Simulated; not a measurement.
# Au3La, a composed functional: a self-consistent calculation at fixed positions

Program: an electronic-structure code (development build), plane waves with its own PAW datasets. The cell is a known structure type with other elements put in, then strained and with its atoms displaced. It was generated, and needn't be a real material.

## Input

Lengths are in Å, energies in eV and positions fractional. Keys for the starting density, mixing and convergence are left out.

```yaml
crystal:
  lattice:
    - [4.287968, 0.028891, -0.022106]
    - [0.028891, 4.422157, 0.054254]
    - [-0.022106, 0.054254, 4.332587]
  atoms:
    - { symbol: Au, position: [0.026889, 0.505766, 0.487224] }
    - { symbol: Au, position: [0.482092, 0.004721, 0.508583] }
    - { symbol: Au, position: [0.51749, 0.518081, 0.015115] }
    - { symbol: La, position: [0.991722, 0.978378, 0.978305] }
kpoints:
  mp_grid: { grid: [4, 4, 4], shift: [0.5, 0.5, 0.0] }
magnetization:
  spin_polarized: false
scf:
  occupations: { method: fermi_dirac, width: 0.0121 }
  lower_state_search: "off"
hamiltonian:
  pseudopotentials: { kind: paw }
  xc: { exchange: { b88: 0.85, rpw86: 0.15 }, correlation: vwn5 }
basis:
  ecutwfc: 420
```

## Result

- Free energy: -46216.4417 eV per cell, -11554.1104 eV per atom (its zero depends on the PAW datasets)
- Energy extrapolated to zero smearing: -46216.4409 eV per cell
- Valence electrons: 68
- k-points at the start of the run: 32
- Spin: not polarised

Electrons near each atom are the smooth valence density's integral over a sphere (radii in Å: Au 1.40, La 1.40). The spheres may overlap, only waves up to 11 Å⁻¹ are summed, and the values aren't ionic charges.

| Atom | Electrons |
|---|---|
| Au 1 | 17.96 |
| Au 2 | 17.98 |
| Au 3 | 17.97 |
| La 4 | 8.37 |

Long-wave Fourier components of the smooth valence density, as its integral over the cell times exp(-iG·r), in electrons:

| h k l | d, Å | Re | Im |
|---|---|---|---|
| 0 1 0 | 4.421 | -8.50 | 2.74 |
| 0 0 1 | 4.331 | -8.55 | -0.89 |
| 1 0 0 | 4.287 | -8.56 | -2.18 |
| 0 1 1 | 3.133 | -7.71 | 5.28 |
| 1 1 0 | 3.099 | -7.92 | -0.46 |
| 1 0 -1 | 3.063 | -7.58 | 4.79 |
| 1 -1 0 | 3.057 | -7.58 | -0.46 |
| 0 1 -1 | 3.056 | -7.84 | -1.45 |
| 1 0 1 | 3.031 | -7.53 | 4.92 |
| 1 1 1 | 2.532 | 31.8 | -3.12 |
| 1 -1 -1 | 2.527 | 31.9 | 0.21 |
| 1 1 -1 | 2.509 | 31.6 | -2.53 |
| 1 -1 1 | 2.469 | 31.4 | -0.35 |
| 0 2 0 | 2.210 | 26.5 | -2.43 |

This state isn't known to be the ground state.
